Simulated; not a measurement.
# F6AsW, r2SCAN +U: a self-consistent calculation at fixed positions

Program: an electronic-structure code (development build), plane waves with its own PAW datasets. The cell is a slab in vacuum. It was generated, and needn't be a real material.

## Input

Lengths are in Å, energies in eV and positions fractional. Keys for the starting density, mixing and convergence are left out.

```yaml
crystal:
  lattice:
    - [5.017049, 0.0, 0.0]
    - [-2.495022, 4.804869, 0.0]
    - [0.0, 0.0, 16.548361]
  atoms:
    - { symbol: F, position: [0.071979, 0.034921, 0.192852] }
    - { symbol: F, position: [0.595654, 0.139825, 0.083635] }
    - { symbol: F, position: [0.085704, 0.235565, 0.029272] }
    - { symbol: F, position: [0.520416, 0.524816, 0.235004] }
    - { symbol: F, position: [0.704627, 0.688742, 0.058622] }
    - { symbol: F, position: [0.224382, 0.655935, 0.110312] }
    - { symbol: As, position: [0.785222, 0.218783, 0.195655] }
    - { symbol: W, position: [0.131376, 0.904687, 0.06485] }
kpoints:
  mp_grid: { grid: [4, 4, 1], shift: [0.5, 0.0, 0.0] }
magnetization:
  spin_polarized: true
scf:
  occupations: { method: fermi_dirac, width: 0.1202 }
hamiltonian:
  pseudopotentials: { kind: paw }
  xc: r2scan
  hubbard:
    projectors: all-electron-ortho-atomic
    sites: [{ species: W, l: d, u_eff: 3.84 }]
basis:
  ecutwfc: 500
```

## Result

- Free energy: -20112.1544 eV per cell, -2514.0193 eV per atom (its zero depends on the PAW datasets)
- Energy extrapolated to zero smearing: -20112.1462 eV per cell
- Valence electrons: 71
- k-points at the start of the run: 8
- Spin: collinear
- Total spin moment of the cell: about 3.0 μB

Electrons near each atom are the smooth valence density's integral over a sphere (radii in Å: F 0.96, As 1.40, W 1.40). The spheres may overlap, only waves up to 11 Å⁻¹ are summed, and the values aren't ionic charges. The spin moments are the program's own, from other spheres that don't overlap.

| Atom | Electrons | Spin moment, μB |
|---|---|---|
| F 1 | 6.66 | 0.07 |
| F 2 | 6.73 | 0.02 |
| F 3 | 6.72 | -0.01 |
| F 4 | 6.58 | 0.01 |
| F 5 | 6.74 | 0.03 |
| F 6 | 6.80 | -0.01 |
| As 7 | 13.38 | 0.27 |
| W 8 | 12.60 | 0.70 |

Eigenvalues of the Hubbard occupation matrices (spin up; spin down):

- W 8 5d: 0.20 0.25 0.31 0.88 0.98; 0.10 0.14 0.16 0.20 0.29

Long-wave Fourier components of the smooth valence density, as its integral over the cell times exp(-iG·r), in electrons:

| h k l | d, Å | Re | Im |
|---|---|---|---|
| 0 0 1 | 16.548 | 45.0 | -44.4 |
| 0 0 2 | 8.274 | 1.78 | -43.1 |
| 0 0 3 | 5.516 | -9.47 | -15.5 |
| 0 1 0 | 4.805 | 9.10 | -6.62 |
| 0 1 1 | 4.614 | 1.77 | -4.00 |
| 0 1 -1 | 4.614 | 16.1 | 3.63 |
| 1 0 0 | 4.452 | 7.83 | 2.71 |
| 1 -1 0 | 4.442 | 1.66 | -0.72 |
| 1 0 1 | 4.300 | 13.8 | -4.86 |
| 1 0 -1 | 4.300 | 2.52 | -0.41 |
| 1 -1 1 | 4.290 | 1.45 | -1.51 |
| 1 -1 -1 | 4.290 | -0.56 | -3.63 |
| 0 1 2 | 4.155 | 3.77 | 0.91 |
| 0 1 -2 | 4.155 | 6.74 | 17.8 |

This state isn't known to be the ground state.
